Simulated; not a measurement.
# Cd2HgO4, PBE: a self-consistent calculation at fixed positions

Program: an electronic-structure code (development build), plane waves with its own PAW datasets. The cell is a crystal's, with a point defect. It was generated, and needn't be a real material.

## Input

Lengths are in Å, energies in eV and positions fractional. Keys for the starting density, mixing and convergence are left out.

```yaml
crystal:
  lattice:
    - [2.950675, 5.177193, -0.032896]
    - [3.092629, -1.807057, -0.053216]
    - [0.228482, -0.019947, -6.015422]
  atoms:
    - { symbol: Cd, position: [0.007288, 0.016069, 0.010874] }
    - { symbol: Cd, position: [0.506837, 0.525177, 0.003939] }
    - { symbol: Hg, position: [0.250365, 0.685565, 0.499766] }
    - { symbol: O, position: [0.162583, 0.483255, 0.201795] }
    - { symbol: O, position: [0.648575, 0.999094, 0.212436] }
    - { symbol: O, position: [0.335328, 0.051563, 0.814554] }
    - { symbol: O, position: [0.839371, 0.515581, 0.798533] }
kpoints:
  mp_grid: { grid: [3, 5, 3], shift: [0.0, 0.0, 0.5] }
magnetization:
  spin_polarized: false
scf:
  occupations: { method: fermi_dirac }
  lower_state_search: "off"
hamiltonian:
  pseudopotentials: { kind: paw }
  xc: pbe
basis:
  ecutwfc: 420
```

## Result

- Free energy: -32583.8018 eV per cell, -4654.8288 eV per atom (its zero depends on the PAW datasets)
- Energy extrapolated to zero smearing: -32583.6365 eV per cell
- Valence electrons: 84
- k-points at the start of the run: 23
- Spin: not polarised

Electrons near each atom are the smooth valence density's integral over a sphere (radii in Å: Cd 1.40, Hg 1.40, O 0.95). The spheres may overlap, only waves up to 11 Å⁻¹ are summed, and the values aren't ionic charges.

| Atom | Electrons |
|---|---|
| Cd 1 | 18.60 |
| Cd 2 | 18.61 |
| Hg 3 | 18.43 |
| O 4 | 5.54 |
| O 5 | 5.36 |
| O 6 | 5.44 |
| O 7 | 5.35 |

Long-wave Fourier components of the smooth valence density, as its integral over the cell times exp(-iG·r), in electrons:

| h k l | d, Å | Re | Im |
|---|---|---|---|
| 0 0 1 | 6.011 | 24.9 | -1.97 |
| 1 0 0 | 5.957 | -0.34 | -17.7 |
| 1 0 1 | 4.279 | -0.45 | 14.5 |
| 1 0 -1 | 4.186 | 0.20 | 14.5 |
| 0 1 0 | 3.578 | -5.61 | 12.2 |
| 0 1 1 | 3.143 | 5.69 | -12.6 |
| 1 -1 0 | 3.083 | 7.93 | 6.62 |
| 1 1 0 | 3.051 | 26.8 | 0.93 |
| 0 1 -1 | 3.010 | 4.59 | -10.2 |
| 0 0 2 | 3.006 | 25.0 | -1.28 |
| 2 0 0 | 2.979 | 6.89 | -2.60 |
| 1 1 1 | 2.781 | 22.8 | -11.0 |
| 1 -1 -1 | 2.779 | 19.7 | -3.63 |
| 1 -1 1 | 2.709 | 47.4 | -2.83 |

This state isn't known to be the ground state.
